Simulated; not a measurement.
# B4Ru4Gd2, PBE: a self-consistent calculation at fixed positions

Program: an electronic-structure code (development build), plane waves with its own PAW datasets. The cell is a known structure type with other elements put in, at an estimated volume. It was generated, and needn't be a real material.

## Input

Lengths are in Å, energies in eV and positions fractional. Keys for the starting density, mixing and convergence are left out.

```yaml
crystal:
  lattice:
    - [0.0, 4.59576, 2.888763]
    - [0.0, -4.59576, 2.888763]
    - [5.337523, 0.0, -2.888763]
  atoms:
    - { symbol: B, position: [0.694, 0.806, 0.25] }
    - { symbol: B, position: [0.056, 0.444, 0.25] }
    - { symbol: B, position: [0.306, 0.194, 0.75] }
    - { symbol: B, position: [0.944, 0.556, 0.75] }
    - { symbol: Ru, position: [0.74713, 0.49713, 0.99426] }
    - { symbol: Ru, position: [0.00287, 0.75287, 0.50574] }
    - { symbol: Ru, position: [0.25287, 0.50287, 0.00574] }
    - { symbol: Ru, position: [0.99713, 0.24713, 0.49426] }
    - { symbol: Gd, position: [0.375, 0.125, 0.25] }
    - { symbol: Gd, position: [0.625, 0.875, 0.75] }
kpoints:
  mp_grid: { grid: [4, 4, 4], shift: [0.0, 0.0, 0.5] }
magnetization:
  spin_polarized: false
scf:
  occupations: { method: gaussian, width: 0.2553 }
  lower_state_search: "off"
hamiltonian:
  pseudopotentials: { kind: paw }
  xc: pbe
basis:
  ecutwfc: 420
```

## Result

- Free energy: -42793.2826 eV per cell, -4279.3283 eV per atom (its zero depends on the PAW datasets)
- Energy extrapolated to zero smearing: -42792.3892 eV per cell
- Valence electrons: 112
- k-points at the start of the run: 15
- Spin: not polarised

Electrons near each atom are the smooth valence density's integral over a sphere (radii in Å: B 1.15, Ru 1.40, Gd 1.40). The spheres may overlap, only waves up to 11 Å⁻¹ are summed, and the values aren't ionic charges.

| Atom | Electrons |
|---|---|
| B 1 | 3.18 |
| B 2 | 3.18 |
| B 3 | 3.18 |
| B 4 | 3.18 |
| Ru 5 | 15.71 |
| Ru 6 | 15.71 |
| Ru 7 | 15.71 |
| Ru 8 | 15.71 |
| Gd 9 | 15.84 |
| Gd 10 | 15.84 |

Long-wave Fourier components of the smooth valence density, as its integral over the cell times exp(-iG·r), in electrons:

| h k l | d, Å | Re | Im |
|---|---|---|---|
| 0 1 0 | 4.447 | -7.96 | 0.00 |
| 0 1 -1 | 4.447 | -7.96 | 0.00 |
| 1 0 0 | 4.447 | 7.96 | 0.00 |
| 1 0 -1 | 4.447 | -7.96 | 0.00 |
| 1 -1 1 | 3.483 | -17.5 | 0.00 |
| 1 -1 -1 | 3.483 | 17.5 | 0.00 |
| 0 1 1 | 2.877 | -32.4 | 0.00 |
| 0 1 -2 | 2.877 | -32.4 | 0.00 |
| 1 0 1 | 2.877 | -32.4 | 0.00 |
| 1 0 -2 | 2.877 | 32.4 | 0.00 |
| 0 0 2 | 2.669 | 10.7 | 0.00 |
| 1 -2 0 | 2.624 | -0.45 | 0.00 |
| 1 -2 1 | 2.624 | 0.45 | 0.00 |
| 2 -1 0 | 2.624 | 0.45 | 0.00 |

This state isn't known to be the ground state.
